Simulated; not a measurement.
# Li3LaSbBi, PBE: a self-consistent calculation at fixed positions

Program: an electronic-structure code (development build), plane waves with its own PAW datasets. The cell is a crystal's, with a point defect. It was generated, and needn't be a real material.

## Input

Lengths are in Å, energies in eV and positions fractional. Keys for the starting density, mixing and convergence are left out.

```yaml
crystal:
  lattice:
    - [4.648408, 0.008769, -0.055647]
    - [-2.316609, 3.947243, 0.025546]
    - [-0.08929, -0.004219, 7.489188]
  atoms:
    - { symbol: Li, position: [0.332278, 0.67704, 0.65054] }
    - { symbol: Li, position: [0.663519, 0.335016, 0.357056] }
    - { symbol: Li, position: [0.003512, 0.008547, 0.492856] }
    - { symbol: La, position: [0.007449, 0.000454, 0.993747] }
    - { symbol: Sb, position: [0.334163, 0.664328, 0.260842] }
    - { symbol: Bi, position: [0.672701, 0.355219, 0.75152] }
kpoints:
  mp_grid: { grid: [5, 5, 3], shift: [0.5, 0.5, 0.5] }
magnetization:
  spin_polarized: false
scf:
  occupations: { method: fermi_dirac }
  lower_state_search: "off"
hamiltonian:
  pseudopotentials: { kind: paw }
  xc: pbe
basis:
  ecutwfc: 420
```

## Result

- Free energy: -25749.9981 eV per cell, -4291.6664 eV per atom (its zero depends on the PAW datasets)
- Energy extrapolated to zero smearing: -25749.9946 eV per cell
- Valence electrons: 50
- k-points at the start of the run: 38
- Spin: not polarised

Electrons near each atom are the smooth valence density's integral over a sphere (radii in Å: Li 1.40, La 1.40, Sb 1.40, Bi 1.40). The spheres may overlap, only waves up to 11 Å⁻¹ are summed, and the values aren't ionic charges.

| Atom | Electrons |
|---|---|
| Li 1 | 2.80 |
| Li 2 | 2.78 |
| Li 3 | 2.53 |
| La 4 | 8.19 |
| Sb 5 | 13.23 |
| Bi 6 | 13.08 |

Long-wave Fourier components of the smooth valence density, as its integral over the cell times exp(-iG·r), in electrons:

| h k l | d, Å | Re | Im |
|---|---|---|---|
| 0 0 1 | 7.488 | 2.36 | 0.09 |
| 1 0 0 | 4.013 | -4.51 | -0.72 |
| 1 -1 0 | 3.999 | -3.75 | -0.08 |
| 0 1 0 | 3.952 | -5.96 | 1.25 |
| 0 0 2 | 3.744 | -13.9 | 2.30 |
| 1 0 -1 | 3.568 | 19.0 | -0.42 |
| 1 -1 -1 | 3.558 | -10.0 | -1.83 |
| 1 0 1 | 3.506 | -9.50 | 1.29 |
| 1 -1 1 | 3.499 | 19.0 | 0.14 |
| 0 1 -1 | 3.496 | -8.58 | -0.20 |
| 0 1 1 | 3.493 | 17.5 | -0.89 |
| 1 0 -2 | 2.767 | 15.2 | 0.92 |
| 1 -1 -2 | 2.761 | 10.4 | -0.81 |
| 0 1 -2 | 2.719 | 11.7 | -1.27 |

This state isn't known to be the ground state.
